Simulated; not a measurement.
# HfO3V, B3LYP: a self-consistent calculation at fixed positions

Program: an electronic-structure code (development build), plane waves with its own PAW datasets. The cell is a known structure type with other elements put in, at an estimated volume. It was generated, and needn't be a real material.

## Input

Lengths are in Å, energies in eV and positions fractional. Keys for the starting density, mixing and convergence are left out.

```yaml
crystal:
  lattice:
    - [3.708691, 0.0, 0.0]
    - [0.0, 3.708691, 0.0]
    - [0.0, 0.0, 3.708691]
  atoms:
    - { symbol: Hf, position: [0.0, 0.0, 0.0] }
    - { symbol: O, position: [0.5, 0.5, 0.0] }
    - { symbol: O, position: [0.0, 0.5, 0.5] }
    - { symbol: O, position: [0.5, 0.0, 0.5] }
    - { symbol: V, position: [0.5, 0.5, 0.5] }
kpoints:
  mp_grid: { grid: [3, 3, 3], shift: [0, 0, 0] }
magnetization:
  spin_polarized: false
scf:
  occupations: { method: fermi_dirac, width: 0.0459 }
hamiltonian:
  pseudopotentials: { kind: paw }
  xc: b3lyp
basis:
  ecutwfc: 420
```

## Result

The hybrid ran on the mesh above. Its free energy and density were then corrected to a 5×5×5 mesh, by adding the change that a BLYP run showed between the two meshes.

- Free energy: -20360.7397 eV per cell, -4072.1479 eV per atom (its zero depends on the PAW datasets)
- Valence electrons: 57
- k-points at the start of the run: 4
- Spin: not polarised

Electrons near each atom are the smooth valence density's integral over a sphere (radii in Å: Hf 1.40, O 0.95, V 1.40). The spheres may overlap, only waves up to 11 Å⁻¹ are summed, and the values aren't ionic charges.

| Atom | Electrons |
|---|---|
| Hf 1 | 23.62 |
| O 2 | 5.84 |
| O 3 | 5.84 |
| O 4 | 5.84 |
| V 5 | 14.48 |

Long-wave Fourier components of the smooth valence density, as its integral over the cell times exp(-iG·r), in electrons:

| h k l | d, Å | Re | Im |
|---|---|---|---|
| 0 0 1 | 3.709 | 4.98 | 0.00 |
| 0 1 0 | 3.709 | 4.98 | 0.00 |
| 1 0 0 | 3.709 | 4.98 | 0.00 |
| 0 1 1 | 2.622 | 19.1 | 0.00 |
| 0 1 -1 | 2.622 | 19.1 | 0.00 |
| 1 0 1 | 2.622 | 19.1 | 0.00 |
| 1 0 -1 | 2.622 | 19.1 | 0.00 |
| 1 1 0 | 2.622 | 19.1 | 0.00 |
| 1 -1 0 | 2.622 | 19.1 | 0.00 |
| 1 1 1 | 2.141 | 16.9 | 0.00 |
| 1 1 -1 | 2.141 | 16.9 | 0.00 |
| 1 -1 1 | 2.141 | 16.9 | 0.00 |
| 1 -1 -1 | 2.141 | 16.9 | 0.00 |
| 0 0 2 | 1.854 | 24.5 | 0.00 |

This state isn't known to be the ground state.
